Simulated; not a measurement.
# AgHg5B2O7, PBE: a self-consistent calculation at fixed positions

Program: an electronic-structure code (development build), plane waves with its own PAW datasets. The cell is a crystal's, with a point defect. It was generated, and needn't be a real material.

## Input

Lengths are in Å, energies in eV and positions fractional. Keys for the starting density, mixing and convergence are left out.

```yaml
crystal:
  lattice:
    - [5.705442, 3.713758, 0.001606]
    - [5.705436, -3.713749, 0.000264]
    - [2.152252, -0.000971, -5.401285]
  atoms:
    - { symbol: Ag, position: [0.135451, 0.120711, 0.929775] }
    - { symbol: Hg, position: [0.908883, 0.864757, 0.044077] }
    - { symbol: Hg, position: [0.370827, 0.880313, 0.402105] }
    - { symbol: Hg, position: [0.134195, 0.649496, 0.567005] }
    - { symbol: Hg, position: [0.628981, 0.149937, 0.591142] }
    - { symbol: Hg, position: [0.875173, 0.360485, 0.411599] }
    - { symbol: B, position: [0.648745, 0.64434, 0.938053] }
    - { symbol: B, position: [0.347052, 0.363937, 0.118036] }
    - { symbol: O, position: [0.317964, 0.287748, 0.89466] }
    - { symbol: O, position: [0.657507, 0.706637, 0.119603] }
    - { symbol: O, position: [0.482678, 0.151557, 0.25206] }
    - { symbol: O, position: [0.840258, 0.547599, 0.707847] }
    - { symbol: O, position: [0.546562, 0.853928, 0.715025] }
    - { symbol: O, position: [0.145636, 0.476458, 0.289552] }
    - { symbol: O, position: [0.48465, 0.497539, 0.983808] }
kpoints:
  mp_grid: { grid: [3, 3, 4], shift: [0.5, 0.5, 0.0] }
magnetization:
  spin_polarized: true
scf:
  occupations: { method: fermi_dirac, width: 0.0336 }
hamiltonian:
  pseudopotentials: { kind: paw }
  xc: pbe
total_charge: 1
basis:
  ecutwfc: 420
```

## Result

- Free energy: -80942.2046 eV per cell, -5396.1470 eV per atom (its zero depends on the PAW datasets)
- Energy extrapolated to zero smearing: -80942.1882 eV per cell
- Valence electrons: 166
- k-points at the start of the run: 19
- Spin: collinear
- Total spin moment of the cell: about 1.8 μB

Electrons near each atom are the smooth valence density's integral over a sphere (radii in Å: Ag 1.40, Hg 1.40, B 1.15, O 0.95). The spheres may overlap, only waves up to 11 Å⁻¹ are summed, and the values aren't ionic charges. The spin moments are the program's own, from other spheres that don't overlap.

| Atom | Electrons | Spin moment, μB |
|---|---|---|
| Ag 1 | 18.08 | 0.07 |
| Hg 2 | 18.45 | 0.00 |
| Hg 3 | 18.62 | 0.02 |
| Hg 4 | 18.58 | 0.01 |
| Hg 5 | 18.61 | 0.02 |
| Hg 6 | 18.63 | 0.01 |
| B 7 | 4.39 | -0.01 |
| B 8 | 4.53 | -0.01 |
| O 9 | 5.64 | 0.16 |
| O 10 | 5.89 | 0.02 |
| O 11 | 5.66 | 0.12 |
| O 12 | 5.53 | 0.32 |
| O 13 | 5.52 | 0.39 |
| O 14 | 5.71 | 0.03 |
| O 15 | 5.70 | 0.25 |

Long-wave Fourier components of the smooth valence density, as its integral over the cell times exp(-iG·r), in electrons:

| h k l | d, Å | Re | Im |
|---|---|---|---|
| 1 0 0 | 6.083 | 7.57 | -3.68 |
| 0 1 0 | 6.083 | 9.78 | 0.60 |
| 0 0 1 | 5.402 | -13.4 | -0.84 |
| 1 1 0 | 5.301 | -9.55 | 0.79 |
| 1 1 1 | 4.766 | -14.2 | 1.82 |
| 0 1 1 | 4.547 | 16.6 | 3.44 |
| 1 0 1 | 4.546 | 8.94 | -2.70 |
| 1 -1 0 | 3.714 | -19.7 | -7.14 |
| 1 0 -1 | 3.671 | 9.42 | -2.36 |
| 0 1 -1 | 3.670 | 8.18 | -0.97 |
| 1 2 1 | 3.267 | -7.37 | 2.60 |
| 2 1 1 | 3.267 | -2.62 | -0.61 |
| 1 1 -1 | 3.232 | 5.73 | -0.38 |
| 2 1 0 | 3.191 | 0.93 | 2.63 |

This state isn't known to be the ground state.
